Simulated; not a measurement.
# Al6Ni4La2, PBE: a self-consistent calculation at fixed positions

Program: an electronic-structure code (development build), plane waves with its own PAW datasets. The cell matches entry 2100793 of the Crystallography Open Database, at 1.044 times its volume per atom.

## Input

Lengths are in Å, energies in eV and positions fractional. Keys for the starting density, mixing and convergence are left out.

```yaml
crystal:
  lattice:
    - [5.16054, 3.974016, 0.0]
    - [5.16054, -3.974016, 0.0]
    - [0.0, 0.0, -5.212181]
  atoms:
    - { symbol: Al, position: [0.4758, 0.9178, 0.75] }
    - { symbol: Al, position: [0.5242, 0.0822, 0.25] }
    - { symbol: Al, position: [0.9178, 0.4758, 0.25] }
    - { symbol: Al, position: [0.0822, 0.5242, 0.75] }
    - { symbol: Ni, position: [0.2003, 0.2003, 0.0] }
    - { symbol: Ni, position: [0.7997, 0.7997, 0.5] }
    - { symbol: Ni, position: [0.7997, 0.7997, 0.0] }
    - { symbol: Ni, position: [0.2003, 0.2003, 0.5] }
    - { symbol: Al, position: [0.0601, 0.9399, 0.75] }
    - { symbol: Al, position: [0.9399, 0.0601, 0.25] }
    - { symbol: La, position: [0.6538, 0.3462, 0.75] }
    - { symbol: La, position: [0.3462, 0.6538, 0.25] }
kpoints:
  mp_grid: { grid: [3, 3, 4], shift: [0.0, 0.0, 0.5] }
magnetization:
  spin_polarized: false
scf:
  occupations: { method: fermi_dirac }
  lower_state_search: "off"
hamiltonian:
  pseudopotentials: { kind: paw }
  xc: pbe
basis:
  ecutwfc: 420
```

## Result

- Free energy: -39091.5875 eV per cell, -3257.6323 eV per atom (its zero depends on the PAW datasets)
- Energy extrapolated to zero smearing: -39091.4719 eV per cell
- Valence electrons: 112
- k-points at the start of the run: 8
- Spin: not polarised

Electrons near each atom are the smooth valence density's integral over a sphere (radii in Å: Al 1.40, Ni 1.38, La 1.40). The spheres may overlap, only waves up to 11 Å⁻¹ are summed, and the values aren't ionic charges.

| Atom | Electrons |
|---|---|
| Al 1 | 2.27 |
| Al 2 | 2.27 |
| Al 3 | 2.27 |
| Al 4 | 2.27 |
| Ni 5 | 17.84 |
| Ni 6 | 17.84 |
| Ni 7 | 17.84 |
| Ni 8 | 17.84 |
| Al 9 | 2.36 |
| Al 10 | 2.36 |
| La 11 | 8.22 |
| La 12 | 8.22 |

Long-wave Fourier components of the smooth valence density, as the integral over the cell of the density times exp(-iG·r), in electrons:

| h k l | d, Å | Re | Im |
|---|---|---|---|
| 0 1 0 | 6.297 | 14.5 | 0.00 |
| 1 0 0 | 6.297 | 14.5 | 0.00 |
| 1 1 0 | 5.160 | -39.9 | 0.00 |
| 0 1 1 | 4.015 | 7.33 | 0.00 |
| 0 1 -1 | 4.015 | -7.33 | 0.00 |
| 1 0 1 | 4.015 | -7.33 | 0.00 |
| 1 0 -1 | 4.015 | 7.33 | 0.00 |
| 1 -1 0 | 3.974 | 54.0 | 0.00 |
| 1 -1 1 | 3.160 | 7.98 | 0.00 |
| 1 -1 -1 | 3.160 | -7.98 | 0.00 |
| 1 2 0 | 3.157 | -48.2 | 0.00 |
| 2 1 0 | 3.157 | -48.2 | 0.00 |
| 0 2 0 | 3.149 | -45.7 | 0.00 |
| 2 0 0 | 3.149 | -45.7 | 0.00 |

This state isn't known to be the ground state. Spin polarisation was switched off, and a magnetic state may lie much lower.
